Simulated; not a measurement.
# OsO3Ba, LDA +U with spin-orbit coupling: a self-consistent calculation at fixed positions

Program: an electronic-structure code (development build), plane waves with its own PAW datasets. The cell is a known structure type with other elements put in, at an estimated volume, with no exact symmetry. It was generated, and needn't be a real material.

## Input

Lengths are in Å, energies in eV and positions fractional. Keys for the starting density, mixing and convergence are left out.

```yaml
crystal:
  lattice:
    - [4.02421898, 0.0, 0.0]
    - [0.0, 4.02421898, 0.0]
    - [0.0, 0.0, 4.02421898]
  atoms:
    - { symbol: Os, position: [0.988543691, 0.002562832, 0.995922875] }
    - { symbol: O, position: [0.501843701, 0.994081843, 0.999074088] }
    - { symbol: O, position: [0.004568962, 0.494658045, 0.996737421] }
    - { symbol: O, position: [0.997371699, 0.999677913, 0.495496294] }
    - { symbol: Ba, position: [0.505679458, 0.500560672, 0.493245952] }
kpoints:
  mp_grid: { grid: [5, 5, 5], shift: [0.5, 0.5, 0.5] }
magnetization:
  noncollinear: true
  spin_orbit: true
scf:
  occupations: { method: fermi_dirac, width: 0.0399 }
hamiltonian:
  pseudopotentials: { kind: paw_fr }
  xc: lda
  hubbard:
    projectors: all-electron-ortho-atomic
    sites: [{ species: Os, l: d, u_eff: 3.83 }]
    double_counting: amf
basis:
  ecutwfc: 420
```

## Result

- Free energy: -18599.3730 eV per cell, -3719.8746 eV per atom (its zero depends on the PAW datasets)
- Energy extrapolated to zero smearing: -18599.3682 eV per cell
- Valence electrons: 44
- k-points at the start of the run: 63
- Spin: spinor wavefunctions, with every site's spin moment under 0.01 μB

Electrons near each atom are the smooth valence density's integral over a sphere (radii in Å: Os 1.40, O 0.95, Ba 1.40). The spheres may overlap, only waves up to 11 Å⁻¹ are summed, and the values aren't ionic charges.

| Atom | Electrons |
|---|---|
| Os 1 | 15.24 |
| O 2 | 5.73 |
| O 3 | 5.72 |
| O 4 | 5.72 |
| Ba 5 | 7.43 |

Eigenvalues of the Hubbard occupation matrices (spin and orbital together):

- Os 1 5d: 0.35 0.35 0.35 0.35 0.40 0.40 0.96 0.96 0.96 0.96

Long-wave Fourier components of the smooth valence density, as its integral over the cell times exp(-iG·r), in electrons:

| h k l | d, Å | Re | Im |
|---|---|---|---|
| 0 0 1 | 4.024 | 11.1 | 0.05 |
| 0 1 0 | 4.024 | 11.1 | -0.13 |
| 1 0 0 | 4.024 | 11.0 | 0.99 |
| 0 1 1 | 2.846 | 7.18 | 0.02 |
| 0 1 -1 | 2.846 | 7.17 | -0.30 |
| 1 0 1 | 2.846 | 7.15 | 0.65 |
| 1 0 -1 | 2.846 | 7.16 | 0.07 |
| 1 1 0 | 2.846 | 7.17 | 0.30 |
| 1 -1 0 | 2.846 | 7.16 | 1.20 |
| 1 1 1 | 2.323 | -6.09 | 0.16 |
| 1 1 -1 | 2.323 | -6.07 | 0.37 |
| 1 -1 1 | 2.323 | -6.11 | 0.90 |
| 1 -1 -1 | 2.323 | -6.07 | 1.11 |
| 0 0 2 | 2.012 | 15.2 | 0.68 |

A later search on this cell and these settings reached a lower state, so the state above isn't the ground state.
